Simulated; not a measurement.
# RuLi, r2SCAN: a self-consistent calculation at fixed positions

Program: an electronic-structure code (development build), plane waves with its own PAW datasets. The cell is a known structure type with other elements put in, then strained and with its atoms displaced. It was generated, and needn't be a real material.

## Input

Lengths are in Å, energies in eV and positions fractional. Keys for the starting density, mixing and convergence are left out.

```yaml
crystal:
  lattice:
    - [3.068174, 0.032057, 0.016083]
    - [0.032057, 3.011, 0.039033]
    - [0.016083, 0.039033, 2.838761]
  atoms:
    - { symbol: Ru, position: [0.014594, 0.068578, 0.012215] }
    - { symbol: Li, position: [0.463484, 0.617101, 0.50935] }
kpoints:
  mp_grid: { grid: [6, 6, 6], shift: [0.5, 0.0, 0.0] }
magnetization:
  spin_polarized: false
scf:
  occupations: { method: gaussian, width: 0.0357 }
  lower_state_search: "off"
hamiltonian:
  pseudopotentials: { kind: paw }
  xc: r2scan
basis:
  ecutwfc: 500
```

## Result

- Free energy: -6094.2843 eV per cell, -3047.1422 eV per atom (its zero depends on the PAW datasets)
- Energy extrapolated to zero smearing: -6094.2833 eV per cell
- Valence electrons: 19
- k-points at the start of the run: 108
- Spin: not polarised

Electrons near each atom are the smooth valence density's integral over a sphere (radii in Å: Ru 1.40, Li 1.40). The spheres may overlap, only waves up to 11 Å⁻¹ are summed, and the values aren't ionic charges.

| Atom | Electrons |
|---|---|
| Ru 1 | 14.96 |
| Li 2 | 3.52 |

Long-wave Fourier components of the smooth valence density, as its integral over the cell times exp(-iG·r), in electrons:

| h k l | d, Å | Re | Im |
|---|---|---|---|
| 1 0 0 | 3.067 | 7.90 | -1.35 |
| 0 1 0 | 3.010 | 7.37 | -2.74 |
| 0 0 1 | 2.838 | 7.28 | -0.59 |
| 1 1 0 | 2.171 | 7.07 | -4.04 |
| 1 -1 0 | 2.126 | 6.85 | 3.37 |
| 1 0 1 | 2.094 | 7.64 | -0.79 |
| 0 1 1 | 2.093 | 6.50 | -4.11 |
| 1 0 -1 | 2.072 | 7.57 | 0.34 |
| 0 1 -1 | 2.038 | 6.75 | -3.00 |
| 1 1 1 | 1.747 | 2.57 | -1.81 |
| 1 -1 -1 | 1.711 | 3.22 | 0.60 |
| 1 1 -1 | 1.703 | 2.64 | -1.26 |
| 1 -1 1 | 1.692 | 3.23 | 0.05 |
| 2 0 0 | 1.534 | 4.37 | -0.06 |

This state isn't known to be the ground state.
